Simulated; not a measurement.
# Si2Ni2, a composed functional +U: a self-consistent calculation at fixed positions

Program: an electronic-structure code (development build), plane waves with its own PAW datasets. The cell is a crystal's, with a point defect. It was generated, and needn't be a real material.

## Input

Lengths are in Å, energies in eV and positions fractional. Keys for the starting density, mixing and convergence are left out.

```yaml
crystal:
  lattice:
    - [-0.00044, 3.835704, -0.002804]
    - [3.833632, -0.00044, 0.001725]
    - [1.914523, 1.921001, -4.603213]
  atoms:
    - { symbol: Si, position: [0.388857, 0.403431, 0.264964] }
    - { symbol: Si, position: [0.672731, 0.664779, 0.720513] }
    - { symbol: Ni, position: [0.750465, 0.268255, 0.502676] }
    - { symbol: Ni, position: [0.31219, 0.743909, 0.489852] }
kpoints:
  mp_grid: { grid: [5, 5, 4], shift: [0.5, 0.5, 0.5] }
magnetization:
  spin_polarized: false
scf:
  occupations: { method: fermi_dirac, width: 0.0522 }
  lower_state_search: "off"
hamiltonian:
  pseudopotentials: { kind: paw }
  xc:
    exchange: { pbe: { weight: 1.0, kappa: 0.615, mu: 0.1764 } }
    correlation: { pbe: { weight: 1.0, beta: 0.0694 } }
  hubbard:
    projectors: all-electron-ortho-atomic
    sites: [{ species: Ni, l: d, u_eff: 3.42 }]
basis:
  ecutwfc: 420
```

## Result

- Free energy: -12890.2147 eV per cell, -3222.5537 eV per atom (its zero depends on the PAW datasets)
- Energy extrapolated to zero smearing: -12890.2069 eV per cell
- Valence electrons: 44
- k-points at the start of the run: 50
- Spin: not polarised

Electrons near each atom are the smooth valence density's integral over a sphere (radii in Å: Si 1.40, Ni 1.38). The spheres may overlap, only waves up to 11 Å⁻¹ are summed, and the values aren't ionic charges.

| Atom | Electrons |
|---|---|
| Si 1 | 3.89 |
| Si 2 | 3.86 |
| Ni 3 | 18.27 |
| Ni 4 | 18.30 |

Eigenvalues of the Hubbard occupation matrices (for one spin):

- Ni 3 3d: 0.87 0.89 0.90 0.90 0.94
- Ni 4 3d: 0.87 0.89 0.90 0.91 0.94

Long-wave Fourier components of the smooth valence density, as its integral over the cell times exp(-iG·r), in electrons:

| h k l | d, Å | Re | Im |
|---|---|---|---|
| 0 0 1 | 4.603 | -32.3 | -0.77 |
| 1 0 1 | 3.542 | 2.42 | -0.48 |
| 0 1 0 | 3.540 | -4.26 | 0.53 |
| 1 0 0 | 3.539 | -7.41 | 1.47 |
| 0 1 1 | 3.538 | 1.60 | 0.27 |
| 1 -1 0 | 2.712 | -23.1 | 4.02 |
| 1 1 1 | 2.711 | -23.8 | 4.84 |
| 1 0 2 | 2.398 | -1.97 | 0.33 |
| 0 1 -1 | 2.397 | 1.59 | -0.27 |
| 0 1 2 | 2.394 | -3.04 | -0.16 |
| 1 0 -1 | 2.394 | 6.18 | -1.39 |
| 1 -1 1 | 2.338 | 22.7 | -3.13 |
| 1 1 2 | 2.337 | 23.0 | -4.33 |
| 1 1 0 | 2.336 | 22.7 | -5.41 |

This state isn't known to be the ground state.
